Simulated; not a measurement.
# ZrBr2, PBE: a self-consistent calculation at fixed positions

Program: an electronic-structure code (development build), plane waves with its own PAW datasets. The cell is a known structure type with other elements put in, at an estimated volume. It was generated, and needn't be a real material.

## Input

Lengths are in Å, energies in eV and positions fractional. Keys for the starting density, mixing and convergence are left out.

```yaml
crystal:
  lattice:
    - [1.966316, 3.405756, 0.0]
    - [-1.966316, 3.405756, 0.0]
    - [0.0, 0.0, 6.337711]
  atoms:
    - { symbol: Zr, position: [0.0, 0.0, 0.0] }
    - { symbol: Br, position: [0.33333, 0.33334, 0.2492] }
    - { symbol: Br, position: [0.66667, 0.66666, 0.7508] }
kpoints:
  mp_grid: { grid: [5, 5, 3], shift: [0.0, 0.0, 0.0] }
magnetization:
  spin_polarized: false
scf:
  occupations: { method: fermi_dirac, width: 0.0888 }
  lower_state_search: "off"
hamiltonian:
  pseudopotentials: { kind: paw }
  xc: pbe
basis:
  ecutwfc: 420
```

## Result

- Free energy: -9753.2472 eV per cell, -3251.0824 eV per atom (its zero depends on the PAW datasets)
- Energy extrapolated to zero smearing: -9753.2072 eV per cell
- Valence electrons: 26
- k-points at the start of the run: 12
- Spin: not polarised

Electrons near each atom are the smooth valence density's integral over a sphere (radii in Å: Zr 1.40, Br 1.40). The spheres may overlap, only waves up to 11 Å⁻¹ are summed, and the values aren't ionic charges.

| Atom | Electrons |
|---|---|
| Zr 1 | 10.00 |
| Br 2 | 6.16 |
| Br 3 | 6.16 |

Long-wave Fourier components of the smooth valence density, as the integral over the cell of the density times exp(-iG·r), in electrons:

| h k l | d, Å | Re | Im |
|---|---|---|---|
| 0 0 1 | 6.338 | 9.96 | 0.00 |
| 0 1 0 | 3.406 | 3.27 | 0.00 |
| 1 0 0 | 3.406 | 3.27 | 0.00 |
| 1 1 0 | 3.406 | 3.27 | 0.00 |
| 0 0 2 | 3.169 | 0.03 | 0.00 |
| 0 1 1 | 3.000 | 0.97 | 0.00 |
| 0 1 -1 | 3.000 | 10.8 | 0.00 |
| 1 0 1 | 3.000 | 0.97 | 0.00 |
| 1 0 -1 | 3.000 | 10.8 | 0.00 |
| 1 1 1 | 3.000 | 10.8 | 0.00 |
| 1 1 -1 | 3.000 | 0.97 | 0.00 |
| 0 1 2 | 2.320 | 5.59 | 0.00 |
| 0 1 -2 | 2.320 | 5.68 | 0.00 |
| 1 0 2 | 2.320 | 5.59 | 0.00 |

This state isn't known to be the ground state.
